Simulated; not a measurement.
# Be2K2F8Pb, RPBE: a self-consistent calculation at fixed positions

Program: an electronic-structure code (development build), plane waves with its own PAW datasets. The cell is strained, with displaced atoms. It was generated, and needn't be a real material.

## Input

Lengths are in Å, energies in eV and positions fractional. Keys for the starting density, mixing and convergence are left out.

```yaml
crystal:
  lattice:
    - [5.46319, -0.076838, 0.038202]
    - [-2.798139, 4.858296, -0.033474]
    - [-2.705921, 1.624251, 6.81775]
  atoms:
    - { symbol: Be, position: [0.413804, 0.606004, 0.236369] }
    - { symbol: Be, position: [0.622844, 0.407387, 0.779255] }
    - { symbol: K, position: [0.23347, 0.828821, 0.620108] }
    - { symbol: K, position: [0.772977, 0.230264, 0.354151] }
    - { symbol: F, position: [0.388975, 0.713797, 0.982443] }
    - { symbol: F, position: [0.645868, 0.316576, 0.021418] }
    - { symbol: Pb, position: [0.969282, 0.006673, 0.973677] }
    - { symbol: F, position: [0.349672, 0.721026, 0.323611] }
    - { symbol: F, position: [0.228928, 0.265939, 0.274678] }
    - { symbol: F, position: [0.76251, 0.712862, 0.309177] }
    - { symbol: F, position: [0.691799, 0.252848, 0.706066] }
    - { symbol: F, position: [0.263874, 0.236874, 0.760384] }
    - { symbol: F, position: [0.69254, 0.710982, 0.731874] }
kpoints:
  mp_grid: { grid: [4, 4, 3], shift: [0.5, 0.0, 0.5] }
magnetization:
  spin_polarized: false
scf:
  occupations: { method: fermi_dirac }
  lower_state_search: "off"
hamiltonian:
  pseudopotentials: { kind: paw }
  xc: rpbe
basis:
  ecutwfc: 420
```

## Result

- Free energy: -21690.1976 eV per cell, -1668.4767 eV per atom (its zero depends on the PAW datasets)
- Energy extrapolated to zero smearing: -21690.1976 eV per cell
- Valence electrons: 92
- k-points at the start of the run: 24
- Spin: not polarised

Electrons near each atom are the smooth valence density's integral over a sphere (radii in Å: Be 1.31, K 1.40, F 0.96, Pb 1.40). The spheres may overlap, only waves up to 11 Å⁻¹ are summed, and the values aren't ionic charges.

| Atom | Electrons |
|---|---|
| Be 1 | 6.36 |
| Be 2 | 6.08 |
| K 3 | 7.88 |
| K 4 | 7.92 |
| F 5 | 6.72 |
| F 6 | 6.76 |
| Pb 7 | 11.74 |
| F 8 | 6.88 |
| F 9 | 6.76 |
| F 10 | 6.77 |
| F 11 | 6.83 |
| F 12 | 6.78 |
| F 13 | 6.81 |

Long-wave Fourier components of the smooth valence density, as its integral over the cell times exp(-iG·r), in electrons:

| h k l | d, Å | Re | Im |
|---|---|---|---|
| 0 0 1 | 6.841 | 6.56 | 1.71 |
| 0 1 0 | 4.697 | 4.13 | -1.11 |
| 1 -1 -1 | 4.667 | 1.42 | 1.01 |
| 1 0 0 | 4.587 | -6.38 | 3.47 |
| 1 -1 0 | 4.380 | 7.05 | 1.80 |
| 0 1 1 | 4.352 | 6.09 | 1.44 |
| 1 0 -1 | 4.255 | 2.44 | 3.46 |
| 0 1 -1 | 3.522 | 1.32 | -8.14 |
| 1 -1 -2 | 3.483 | 0.19 | -5.78 |
| 1 0 1 | 3.480 | -0.04 | 0.07 |
| 0 0 2 | 3.421 | -13.0 | 9.27 |
| 1 -1 1 | 3.146 | 17.0 | 3.60 |
| 0 1 2 | 3.116 | 7.53 | 4.05 |
| 1 0 -2 | 3.076 | 7.80 | -1.36 |

This state isn't known to be the ground state.
